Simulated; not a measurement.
# I2P2Sc, PBE with spin-orbit coupling: a self-consistent calculation at fixed positions

Program: an electronic-structure code (development build), plane waves with its own PAW datasets. The cell is a known structure type with other elements put in, then strained and with its atoms displaced. It was generated, and needn't be a real material.

## Input

Lengths are in Å, energies in eV and positions fractional. Keys for the starting density, mixing and convergence are left out.

```yaml
crystal:
  lattice:
    - [0.014308, 4.410011, -0.022719]
    - [4.549587, 0.014308, 0.042627]
    - [2.230751, 2.239445, -5.504351]
  atoms:
    - { symbol: I, position: [0.7429, 0.239375, 0.514477] }
    - { symbol: I, position: [0.258759, 0.746122, 0.505761] }
    - { symbol: P, position: [0.384613, 0.399128, 0.247558] }
    - { symbol: P, position: [0.591432, 0.609334, 0.751261] }
    - { symbol: Sc, position: [0.009869, 0.991439, 0.017713] }
kpoints:
  mp_grid: { grid: [5, 4, 3], shift: [0.5, 0.5, 0.5] }
magnetization:
  noncollinear: true
  spin_orbit: true
scf:
  occupations: { method: fermi_dirac }
hamiltonian:
  pseudopotentials: { kind: paw_fr }
  xc: pbe
basis:
  ecutwfc: 420
```

## Result

- Free energy: -18673.4464 eV per cell, -3734.6893 eV per atom (its zero depends on the PAW datasets)
- Energy extrapolated to zero smearing: -18673.3934 eV per cell
- Valence electrons: 55
- k-points at the start of the run: 30
- Spin: spinor wavefunctions, with every site's spin moment under 0.01 μB

Electrons near each atom are the smooth valence density's integral over a sphere (radii in Å: I 1.40, P 1.39, Sc 1.40). The spheres may overlap, only waves up to 11 Å⁻¹ are summed, and the values aren't ionic charges.

| Atom | Electrons |
|---|---|
| I 1 | 15.28 |
| I 2 | 15.31 |
| P 3 | 4.47 |
| P 4 | 4.58 |
| Sc 5 | 9.22 |

Long-wave Fourier components of the smooth valence density, as its integral over the cell times exp(-iG·r), in electrons:

| h k l | d, Å | Re | Im |
|---|---|---|---|
| 0 0 1 | 5.513 | -19.4 | 0.80 |
| 0 1 0 | 4.233 | 3.66 | 0.57 |
| 0 1 1 | 4.178 | 4.27 | -0.34 |
| 1 0 1 | 4.109 | 4.62 | -1.68 |
| 1 0 0 | 4.080 | 1.87 | -0.84 |
| 1 1 1 | 3.177 | -10.8 | -0.10 |
| 1 -1 0 | 3.156 | -10.7 | 0.70 |
| 0 1 -1 | 2.885 | 6.86 | 0.85 |
| 1 0 2 | 2.838 | 8.21 | -1.52 |
| 0 1 2 | 2.833 | 7.58 | -0.99 |
| 1 0 -1 | 2.809 | 9.06 | 0.48 |
| 1 -1 1 | 2.763 | 24.2 | -3.45 |
| 1 1 0 | 2.759 | 25.1 | 0.73 |
| 0 0 2 | 2.757 | 21.4 | -3.72 |

This state isn't known to be the ground state.
